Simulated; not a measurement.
# Se4Ca2I4, r2SCAN: a self-consistent calculation at fixed positions

Program: an electronic-structure code (development build), plane waves with its own PAW datasets. The cell is a known structure type with other elements put in, then strained and with its atoms displaced. It was generated, and needn't be a real material.

## Input

Lengths are in Å, energies in eV and positions fractional. Keys for the starting density, mixing and convergence are left out.

```yaml
crystal:
  lattice:
    - [7.405365, -0.090728, -0.097799]
    - [3.787783, -7.179368, -0.070921]
    - [2.808423, -0.055401, -7.027827]
  atoms:
    - { symbol: Se, position: [0.171462, 0.97019, 0.64044] }
    - { symbol: Se, position: [0.870893, 0.985728, 0.364841] }
    - { symbol: Ca, position: [0.173534, 0.718411, 0.961137] }
    - { symbol: Ca, position: [0.859396, 0.298594, 0.998484] }
    - { symbol: Se, position: [0.657096, 0.021597, 0.113465] }
    - { symbol: Se, position: [0.350466, 0.97285, 0.870075] }
    - { symbol: I, position: [0.45077, 0.569085, 0.241259] }
    - { symbol: I, position: [0.998077, 0.598768, 0.742246] }
    - { symbol: I, position: [0.544106, 0.418953, 0.751396] }
    - { symbol: I, position: [0.02476, 0.414594, 0.276202] }
kpoints:
  mp_grid: { grid: [3, 3, 3], shift: [0.0, 0.0, 0.0] }
magnetization:
  spin_polarized: false
scf:
  occupations: { method: fermi_dirac }
  lower_state_search: "off"
hamiltonian:
  pseudopotentials: { kind: paw }
  xc: r2scan
basis:
  ecutwfc: 500
```

## Result

- Free energy: -55673.2839 eV per cell, -5567.3284 eV per atom (its zero depends on the PAW datasets)
- Energy extrapolated to zero smearing: -55673.0907 eV per cell
- Valence electrons: 152
- k-points at the start of the run: 14
- Spin: not polarised

Electrons near each atom are the smooth valence density's integral over a sphere (radii in Å: Se 1.40, Ca 1.40, I 1.40). The spheres may overlap, only waves up to 11 Å⁻¹ are summed, and the values aren't ionic charges.

| Atom | Electrons |
|---|---|
| Se 1 | 14.72 |
| Se 2 | 14.58 |
| Ca 3 | 8.51 |
| Ca 4 | 8.37 |
| Se 5 | 14.62 |
| Se 6 | 14.77 |
| I 7 | 15.09 |
| I 8 | 15.07 |
| I 9 | 15.11 |
| I 10 | 15.01 |

Long-wave Fourier components of the smooth valence density, as its integral over the cell times exp(-iG·r), in electrons:

| h k l | d, Å | Re | Im |
|---|---|---|---|
| 0 1 0 | 7.132 | 1.14 | 4.89 |
| 0 0 1 | 6.990 | 16.7 | 3.78 |
| 1 1 0 | 6.216 | 19.5 | 2.98 |
| 1 0 0 | 6.119 | 10.3 | -5.38 |
| 1 1 1 | 5.754 | 8.40 | 1.68 |
| 1 0 1 | 5.656 | 6.85 | -0.35 |
| 0 1 1 | 5.007 | -8.29 | 0.54 |
| 0 1 -1 | 4.978 | 8.06 | -2.78 |
| 1 1 -1 | 4.000 | -19.4 | -2.69 |
| 1 0 -1 | 3.981 | -37.6 | 3.25 |
| 1 2 0 | 3.942 | -10.5 | 1.18 |
| 1 -1 0 | 3.868 | -18.1 | -2.20 |
| 1 2 1 | 3.822 | 35.6 | -0.40 |
| 1 -1 1 | 3.736 | 28.7 | -4.39 |

This state isn't known to be the ground state.
